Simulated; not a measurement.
# Sn4CaBaO8, PBE: a self-consistent calculation at fixed positions

Program: an electronic-structure code (development build), plane waves with its own PAW datasets. The cell is a known structure type with other elements put in, then strained and with its atoms displaced. It was generated, and needn't be a real material.

## Input

Lengths are in Å, energies in eV and positions fractional. Keys for the starting density, mixing and convergence are left out.

```yaml
crystal:
  lattice:
    - [-0.153285, 0.145678, 5.341802]
    - [4.17641, -4.581142, 2.418373]
    - [4.470423, 4.707278, -2.663507]
  atoms:
    - { symbol: Sn, position: [0.628218, 0.119114, 0.457841] }
    - { symbol: Sn, position: [0.296895, 0.880622, 0.544886] }
    - { symbol: Sn, position: [0.62919, 0.542329, 0.88195] }
    - { symbol: Sn, position: [0.293728, 0.456643, 0.122029] }
    - { symbol: Ca, position: [0.939502, 0.498246, 0.501705] }
    - { symbol: Ba, position: [0.986484, 0.000742, 0.992116] }
    - { symbol: O, position: [0.265823, 0.119526, 0.460785] }
    - { symbol: O, position: [0.936207, 0.874334, 0.537995] }
    - { symbol: O, position: [0.283273, 0.527863, 0.873193] }
    - { symbol: O, position: [0.945681, 0.460733, 0.127336] }
    - { symbol: O, position: [0.413471, 0.672224, 0.331869] }
    - { symbol: O, position: [0.749124, 0.32695, 0.667313] }
    - { symbol: O, position: [0.587167, 0.18851, 0.191645] }
    - { symbol: O, position: [0.588682, 0.803061, 0.807259] }
kpoints:
  mp_grid: { grid: [4, 3, 3], shift: [0.0, 0.5, 0.5] }
magnetization:
  spin_polarized: false
scf:
  occupations: { method: fermi_dirac }
  lower_state_search: "off"
hamiltonian:
  pseudopotentials: { kind: paw }
  xc: pbe
basis:
  ecutwfc: 420
```

## Result

- Free energy: -36398.9252 eV per cell, -2599.9232 eV per atom (its zero depends on the PAW datasets)
- Energy extrapolated to zero smearing: -36398.8728 eV per cell
- Valence electrons: 124
- k-points at the start of the run: 19
- Spin: not polarised

Electrons near each atom are the smooth valence density's integral over a sphere (radii in Å: Sn 1.40, Ca 1.40, Ba 1.40, O 0.95). The spheres may overlap, only waves up to 11 Å⁻¹ are summed, and the values aren't ionic charges.

| Atom | Electrons |
|---|---|
| Sn 1 | 13.35 |
| Sn 2 | 13.59 |
| Sn 3 | 13.43 |
| Sn 4 | 13.40 |
| Ca 5 | 8.40 |
| Ba 6 | 7.36 |
| O 7 | 5.93 |
| O 8 | 5.83 |
| O 9 | 5.87 |
| O 10 | 5.84 |
| O 11 | 5.79 |
| O 12 | 5.81 |
| O 13 | 5.77 |
| O 14 | 5.86 |

Long-wave Fourier components of the smooth valence density, as its integral over the cell times exp(-iG·r), in electrons:

| h k l | d, Å | Re | Im |
|---|---|---|---|
| 0 0 1 | 6.468 | -11.2 | 0.37 |
| 0 1 0 | 6.266 | -10.7 | -0.34 |
| 1 0 0 | 4.754 | -13.4 | -0.20 |
| 0 1 -1 | 4.710 | -15.3 | -0.56 |
| 1 0 -1 | 4.657 | 10.6 | 0.49 |
| 1 1 -1 | 4.531 | -12.6 | -0.22 |
| 1 1 0 | 4.421 | 9.92 | 0.16 |
| 0 1 1 | 4.316 | -39.1 | -0.18 |
| 1 -1 0 | 3.366 | -10.5 | 0.34 |
| 1 0 1 | 3.329 | -11.3 | -0.50 |
| 1 1 -2 | 3.260 | -11.1 | -1.68 |
| 1 -1 -1 | 3.254 | 20.2 | 8.88 |
| 0 0 2 | 3.234 | 21.7 | -0.05 |
| 1 0 -2 | 3.232 | 19.5 | 9.93 |

This state isn't known to be the ground state.
